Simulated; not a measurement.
# Pb4O3FH4Na4, PBEsol: a self-consistent calculation at fixed positions

Program: an electronic-structure code (development build), plane waves with its own PAW datasets. The cell is a crystal's, with a point defect. It was generated, and needn't be a real material.

## Input

Lengths are in Å, energies in eV and positions fractional. Keys for the starting density, mixing and convergence are left out.

```yaml
crystal:
  lattice:
    - [7.188655, 0.06347, 0.023444]
    - [0.034156, 3.928903, 0.026185]
    - [0.031378, 0.065125, 9.393332]
  atoms:
    - { symbol: Pb, position: [0.821604, 0.256763, 0.579014] }
    - { symbol: Pb, position: [0.677661, 0.749393, 0.077074] }
    - { symbol: Pb, position: [0.31883, 0.236208, 0.917811] }
    - { symbol: Pb, position: [0.18207, 0.746747, 0.417699] }
    - { symbol: O, position: [0.883151, 0.75221, 0.47607] }
    - { symbol: O, position: [0.620283, 0.248233, 0.969978] }
    - { symbol: F, position: [0.373407, 0.762036, 0.027601] }
    - { symbol: O, position: [0.119314, 0.247759, 0.527012] }
    - { symbol: H, position: [0.759812, 0.74921, 0.406798] }
    - { symbol: H, position: [0.743066, 0.241832, 0.908597] }
    - { symbol: H, position: [0.259717, 0.743957, 0.087261] }
    - { symbol: H, position: [0.239532, 0.25774, 0.592967] }
    - { symbol: Na, position: [0.548545, 0.247684, 0.316812] }
    - { symbol: Na, position: [0.954244, 0.748894, 0.822107] }
    - { symbol: Na, position: [0.044116, 0.241475, 0.189487] }
    - { symbol: Na, position: [0.449747, 0.747019, 0.675762] }
kpoints:
  mp_grid: { grid: [3, 5, 2], shift: [0.5, 0.0, 0.5] }
magnetization:
  spin_polarized: false
scf:
  occupations: { method: cold, width: 0.05 }
  lower_state_search: "off"
hamiltonian:
  pseudopotentials: { kind: paw }
  xc: pbesol
basis:
  ecutwfc: 420
```

## Result

- Free energy: -55460.9776 eV per cell, -3466.3111 eV per atom (its zero depends on the PAW datasets)
- Energy extrapolated to zero smearing: -55460.9765 eV per cell
- Valence electrons: 121
- k-points at the start of the run: 15
- Spin: not polarised

Electrons near each atom are the smooth valence density's integral over a sphere (radii in Å: Pb 1.40, O 0.95, F 0.96, H 0.66, Na 1.40). The spheres may overlap, only waves up to 11 Å⁻¹ are summed, and the values aren't ionic charges.

| Atom | Electrons |
|---|---|
| Pb 1 | 12.19 |
| Pb 2 | 12.17 |
| Pb 3 | 12.18 |
| Pb 4 | 12.17 |
| O 5 | 5.78 |
| O 6 | 5.81 |
| F 7 | 6.90 |
| O 8 | 5.80 |
| H 9 | 0.77 |
| H 10 | 0.86 |
| H 11 | 0.95 |
| H 12 | 0.83 |
| Na 13 | 8.34 |
| Na 14 | 8.34 |
| Na 15 | 8.34 |
| Na 16 | 8.35 |

Long-wave Fourier components of the smooth valence density, as its integral over the cell times exp(-iG·r), in electrons:

| h k l | d, Å | Re | Im |
|---|---|---|---|
| 0 0 1 | 9.393 | 0.61 | -0.24 |
| 1 0 0 | 7.188 | -0.34 | -1.14 |
| 1 0 1 | 5.726 | -20.8 | -0.36 |
| 1 0 -1 | 5.691 | -20.6 | -0.42 |
| 0 0 2 | 4.696 | 24.3 | 0.57 |
| 1 0 2 | 3.943 | 14.1 | 0.87 |
| 0 1 0 | 3.928 | 1.09 | 0.94 |
| 1 0 -2 | 3.920 | -15.9 | -0.96 |
| 0 1 1 | 3.642 | -1.97 | 0.93 |
| 0 1 -1 | 3.607 | 5.27 | 1.60 |
| 2 0 0 | 3.594 | -0.52 | 1.12 |
| 1 1 0 | 3.473 | 0.87 | -1.88 |
| 1 -1 0 | 3.422 | -1.71 | -0.31 |
| 2 0 1 | 3.364 | -23.8 | -0.11 |

This state isn't known to be the ground state.
